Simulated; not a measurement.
# Sc2Sb2Au2, r2SCAN: a self-consistent calculation at fixed positions

Program: an electronic-structure code (development build), plane waves with its own PAW datasets. The cell is a known structure type with other elements put in, then strained and with its atoms displaced. It was generated, and needn't be a real material.

## Input

Lengths are in Å, energies in eV and positions fractional. Keys for the starting density, mixing and convergence are left out.

```yaml
crystal:
  lattice:
    - [2.332822, 3.975761, -0.002666]
    - [-2.307717, 3.961266, -0.095689]
    - [0.147814, -0.090233, 7.303045]
  atoms:
    - { symbol: Sc, position: [0.996334, 0.026372, 0.995695] }
    - { symbol: Sc, position: [0.004881, 0.006519, 0.491274] }
    - { symbol: Sb, position: [0.366449, 0.310284, 0.268874] }
    - { symbol: Sb, position: [0.598834, 0.651853, 0.789391] }
    - { symbol: Au, position: [0.340407, 0.304526, 0.711748] }
    - { symbol: Au, position: [0.708908, 0.687764, 0.226169] }
kpoints:
  mp_grid: { grid: [5, 5, 3], shift: [0.5, 0.5, 0.5] }
magnetization:
  spin_polarized: false
scf:
  occupations: { method: fermi_dirac, width: 0.0373 }
  lower_state_search: "off"
hamiltonian:
  pseudopotentials: { kind: paw }
  xc: r2scan
basis:
  ecutwfc: 500
```

## Result

- Free energy: -43609.1210 eV per cell, -7268.1868 eV per atom (its zero depends on the PAW datasets)
- Energy extrapolated to zero smearing: -43609.1092 eV per cell
- Valence electrons: 90
- k-points at the start of the run: 38
- Spin: not polarised

Electrons near each atom are the smooth valence density's integral over a sphere (radii in Å: Sc 1.40, Sb 1.40, Au 1.40). The spheres may overlap, only waves up to 11 Å⁻¹ are summed, and the values aren't ionic charges.

| Atom | Electrons |
|---|---|
| Sc 1 | 9.40 |
| Sc 2 | 9.35 |
| Sb 3 | 13.30 |
| Sb 4 | 13.33 |
| Au 5 | 18.03 |
| Au 6 | 18.04 |

Long-wave Fourier components of the smooth valence density, as its integral over the cell times exp(-iG·r), in electrons:

| h k l | d, Å | Re | Im |
|---|---|---|---|
| 0 0 1 | 7.297 | 0.18 | -0.89 |
| 1 0 0 | 4.016 | -12.1 | -0.06 |
| 0 1 0 | 3.992 | -5.30 | -3.10 |
| 1 1 0 | 3.967 | -9.78 | -0.14 |
| 0 0 2 | 3.648 | -29.6 | -1.81 |
| 0 1 -1 | 3.574 | -7.97 | 8.61 |
| 1 0 1 | 3.552 | 10.6 | 2.19 |
| 1 1 -1 | 3.523 | 0.31 | -14.5 |
| 1 0 -1 | 3.486 | -10.5 | 12.2 |
| 1 1 1 | 3.450 | 1.38 | -0.98 |
| 0 1 1 | 3.434 | 6.27 | 5.44 |
| 0 1 -2 | 2.759 | 28.9 | -1.06 |
| 1 0 2 | 2.731 | 28.3 | -0.28 |
| 1 1 -2 | 2.720 | 24.4 | -8.10 |

This state isn't known to be the ground state.
